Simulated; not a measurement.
# HgAg2I4, r2SCAN: a self-consistent calculation at fixed positions

Program: an electronic-structure code (development build), plane waves with its own PAW datasets. The cell matches entry 1509816 of the Crystallography Open Database, at 0.988 times its volume per atom.

## Input

Lengths are in Å, energies in eV and positions fractional. Keys for the starting density, mixing and convergence are left out.

```yaml
crystal:
  lattice:
    - [0.0, 6.292384, 0.0]
    - [6.292384, 0.0, 0.0]
    - [3.146192, 3.146192, -6.291886]
  atoms:
    - { symbol: Hg, position: [0.0, 0.0, 0.0] }
    - { symbol: Ag, position: [0.5, 0.5, 0.0] }
    - { symbol: I, position: [0.37, 0.39, 0.74] }
    - { symbol: I, position: [0.61, 0.11, 0.26] }
    - { symbol: I, position: [0.89, 0.87, 0.74] }
    - { symbol: I, position: [0.13, 0.63, 0.26] }
    - { symbol: Ag, position: [0.75, 0.25, 0.5] }
kpoints:
  mp_grid: { grid: [3, 3, 3], shift: [0.0, 0.0, 0.5] }
magnetization:
  spin_polarized: false
scf:
  occupations: { method: fermi_dirac }
  lower_state_search: "off"
hamiltonian:
  pseudopotentials: { kind: paw }
  xc: r2scan
basis:
  ecutwfc: 500
```

## Result

- Free energy: -59149.9784 eV per cell, -8449.9969 eV per atom (its zero depends on the PAW datasets)
- Energy extrapolated to zero smearing: -59149.9784 eV per cell
- Valence electrons: 126
- k-points at the start of the run: 6
- Spin: not polarised

Electrons near each atom are the smooth valence density's integral over a sphere (radii in Å: Hg 1.40, Ag 1.40, I 1.40). The spheres may overlap, only waves up to 11 Å⁻¹ are summed, and the values aren't ionic charges.

| Atom | Electrons |
|---|---|
| Hg 1 | 18.60 |
| Ag 2 | 18.06 |
| I 3 | 15.13 |
| I 4 | 15.13 |
| I 5 | 15.13 |
| I 6 | 15.13 |
| Ag 7 | 18.06 |

Long-wave Fourier components of the smooth valence density, as its integral over the cell times exp(-iG·r), in electrons:

| h k l | d, Å | Re | Im |
|---|---|---|---|
| 0 0 1 | 6.292 | 13.9 | 0.00 |
| 0 1 0 | 5.628 | 0.47 | -14.0 |
| 0 1 1 | 5.628 | 0.47 | 14.0 |
| 1 0 0 | 5.628 | 0.47 | 14.0 |
| 1 0 1 | 5.628 | 0.47 | -14.0 |
| 1 1 1 | 4.449 | 15.5 | 0.00 |
| 1 -1 0 | 4.449 | 15.5 | 0.00 |
| 1 1 0 | 3.633 | 42.8 | 46.4 |
| 1 1 2 | 3.633 | 42.8 | -46.4 |
| 1 -1 1 | 3.633 | 42.8 | 46.4 |
| 1 -1 -1 | 3.633 | 42.8 | -46.4 |
| 0 1 2 | 3.490 | -0.05 | -15.7 |
| 0 1 -1 | 3.490 | -0.05 | 15.7 |
| 1 0 2 | 3.490 | -0.05 | 15.7 |

This state isn't known to be the ground state.
